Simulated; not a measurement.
# I4Pd2Hg, PBE: a self-consistent calculation at fixed positions

Program: an electronic-structure code (development build), plane waves with its own PAW datasets. The cell is a crystal's, with a point defect. It was generated, and needn't be a real material.

## Input

Lengths are in Å, energies in eV and positions fractional. Keys for the starting density, mixing and convergence are left out.

```yaml
crystal:
  lattice:
    - [-0.049386, 6.103026, -0.025529]
    - [6.110211, -0.049386, -0.003426]
    - [3.033855, 3.052472, -6.259881]
  atoms:
    - { symbol: I, position: [0.39063, 0.422312, 0.70346] }
    - { symbol: I, position: [0.593189, 0.084989, 0.261691] }
    - { symbol: Pd, position: [0.863525, 0.891164, 0.712312] }
    - { symbol: I, position: [0.145418, 0.588387, 0.26306] }
    - { symbol: Pd, position: [0.74892, 0.223812, 0.502024] }
    - { symbol: I, position: [0.239291, 0.735394, 0.501868] }
    - { symbol: Hg, position: [0.994477, 0.046864, 0.004791] }
kpoints:
  mp_grid: { grid: [4, 4, 3], shift: [0.0, 0.0, 0.5] }
magnetization:
  spin_polarized: false
scf:
  occupations: { method: fermi_dirac }
  lower_state_search: "off"
hamiltonian:
  pseudopotentials: { kind: paw }
  xc: pbe
basis:
  ecutwfc: 420
```

## Result

- Free energy: -57801.1390 eV per cell, -8257.3056 eV per atom (its zero depends on the PAW datasets)
- Energy extrapolated to zero smearing: -57801.0487 eV per cell
- Valence electrons: 124
- k-points at the start of the run: 26
- Spin: not polarised

Electrons near each atom are the smooth valence density's integral over a sphere (radii in Å: I 1.40, Pd 1.40, Hg 1.40). The spheres may overlap, only waves up to 11 Å⁻¹ are summed, and the values aren't ionic charges.

| Atom | Electrons |
|---|---|
| I 1 | 15.31 |
| I 2 | 15.33 |
| Pd 3 | 17.22 |
| I 4 | 15.19 |
| Pd 5 | 17.34 |
| I 6 | 15.52 |
| Hg 7 | 18.67 |

Long-wave Fourier components of the smooth valence density, as its integral over the cell times exp(-iG·r), in electrons:

| h k l | d, Å | Re | Im |
|---|---|---|---|
| 0 0 1 | 6.245 | -23.5 | 0.30 |
| 1 0 1 | 5.501 | 10.8 | 1.27 |
| 0 1 1 | 5.491 | 12.8 | -4.71 |
| 0 1 0 | 5.486 | 17.4 | -2.86 |
| 1 0 0 | 5.465 | 14.2 | 1.71 |
| 1 -1 0 | 4.353 | -10.2 | 17.9 |
| 1 1 1 | 4.283 | -13.9 | -5.22 |
| 1 -1 1 | 3.580 | 33.6 | 45.6 |
| 1 -1 -1 | 3.563 | 32.8 | -44.2 |
| 1 1 2 | 3.543 | 48.0 | -46.4 |
| 1 1 0 | 3.521 | 36.3 | 45.5 |
| 1 0 2 | 3.453 | 17.8 | 2.00 |
| 0 1 2 | 3.442 | 13.9 | -8.69 |
| 0 1 -1 | 3.439 | 15.4 | -2.62 |

This state isn't known to be the ground state.
